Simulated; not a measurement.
# CuSbBa2O6, PBE +U: a self-consistent calculation at fixed positions

Program: an electronic-structure code (development build), plane waves with its own PAW datasets. The cell is a known structure type with other elements put in, at an estimated volume. It was generated, and needn't be a real material.

## Input

Lengths are in Å, energies in eV and positions fractional. Keys for the starting density, mixing and convergence are left out.

```yaml
crystal:
  lattice:
    - [0.0, 3.93476573, 3.93476573]
    - [3.93476573, 0.0, 3.93476573]
    - [3.93476573, 3.93476573, 0.0]
  atoms:
    - { symbol: Cu, position: [0.0, 0.0, 0.0], spin: 2.0 }
    - { symbol: Sb, position: [0.5, 0.5, 0.5] }
    - { symbol: Ba, position: [0.25, 0.25, 0.25] }
    - { symbol: Ba, position: [0.75, 0.75, 0.75] }
    - { symbol: O, position: [0.751603289, 0.248396711, 0.248396711] }
    - { symbol: O, position: [0.248396711, 0.751603289, 0.751603289] }
    - { symbol: O, position: [0.248396711, 0.751603289, 0.248396711] }
    - { symbol: O, position: [0.751603289, 0.248396711, 0.751603289] }
    - { symbol: O, position: [0.248396711, 0.248396711, 0.751603289] }
    - { symbol: O, position: [0.751603289, 0.751603289, 0.248396711] }
kpoints:
  mp_grid: { grid: [4, 4, 4], shift: [0.0, 0.0, 0.0] }
magnetization:
  spin_polarized: true
scf:
  occupations: { method: fermi_dirac }
hamiltonian:
  pseudopotentials: { kind: paw }
  xc: pbe
  hubbard:
    projectors: all-electron-ortho-atomic
    sites: [{ species: Cu, l: d, u_eff: 5.34 }]
basis:
  ecutwfc: 420
```

## Result

- Free energy: -28413.5735 eV per cell, -2841.3574 eV per atom (its zero depends on the PAW datasets)
- Energy extrapolated to zero smearing: -28413.5144 eV per cell
- Valence electrons: 90
- k-points at the start of the run: 8
- Spin: collinear
- Total spin moment of the cell: about 1.1 μB

Electrons near each atom are the smooth valence density's integral over a sphere (radii in Å: Cu 1.40, Sb 1.40, Ba 1.40, O 0.95). The spheres may overlap, only waves up to 11 Å⁻¹ are summed, and the values aren't ionic charges. The spin moments are the program's own, from other spheres that don't overlap.

| Atom | Electrons | Spin moment, μB |
|---|---|---|
| Cu 1 | 19.45 | 0.61 |
| Sb 2 | 14.06 | 0.01 |
| Ba 3 | 7.48 | 0.00 |
| Ba 4 | 7.48 | 0.00 |
| O 5 | 5.73 | 0.07 |
| O 6 | 5.73 | 0.07 |
| O 7 | 5.73 | 0.07 |
| O 8 | 5.73 | 0.07 |
| O 9 | 5.73 | 0.07 |
| O 10 | 5.73 | 0.07 |

Eigenvalues of the Hubbard occupation matrices (spin up; spin down):

- Cu 1 3d: 0.95 0.95 1.00 1.00 1.00; 0.67 0.67 1.00 1.00 1.00

Long-wave Fourier components of the smooth valence density, as its integral over the cell times exp(-iG·r), in electrons:

| h k l | d, Å | Re | Im |
|---|---|---|---|
| 0 0 1 | 4.543 | 5.56 | 0.00 |
| 0 1 0 | 4.543 | 5.56 | 0.00 |
| 1 0 0 | 4.543 | 5.56 | 0.00 |
| 1 1 1 | 4.543 | 5.56 | 0.00 |
| 0 1 1 | 3.935 | 26.2 | 0.00 |
| 1 0 1 | 3.935 | 26.2 | 0.00 |
| 1 1 0 | 3.935 | 26.2 | 0.00 |
| 0 1 -1 | 2.782 | 19.4 | 0.00 |
| 1 0 -1 | 2.782 | 19.4 | 0.00 |
| 1 1 2 | 2.782 | 19.4 | 0.00 |
| 1 2 1 | 2.782 | 19.4 | 0.00 |
| 1 -1 0 | 2.782 | 19.4 | 0.00 |
| 2 1 1 | 2.782 | 19.4 | 0.00 |
| 0 1 2 | 2.373 | 5.57 | 0.00 |

This state isn't known to be the ground state.
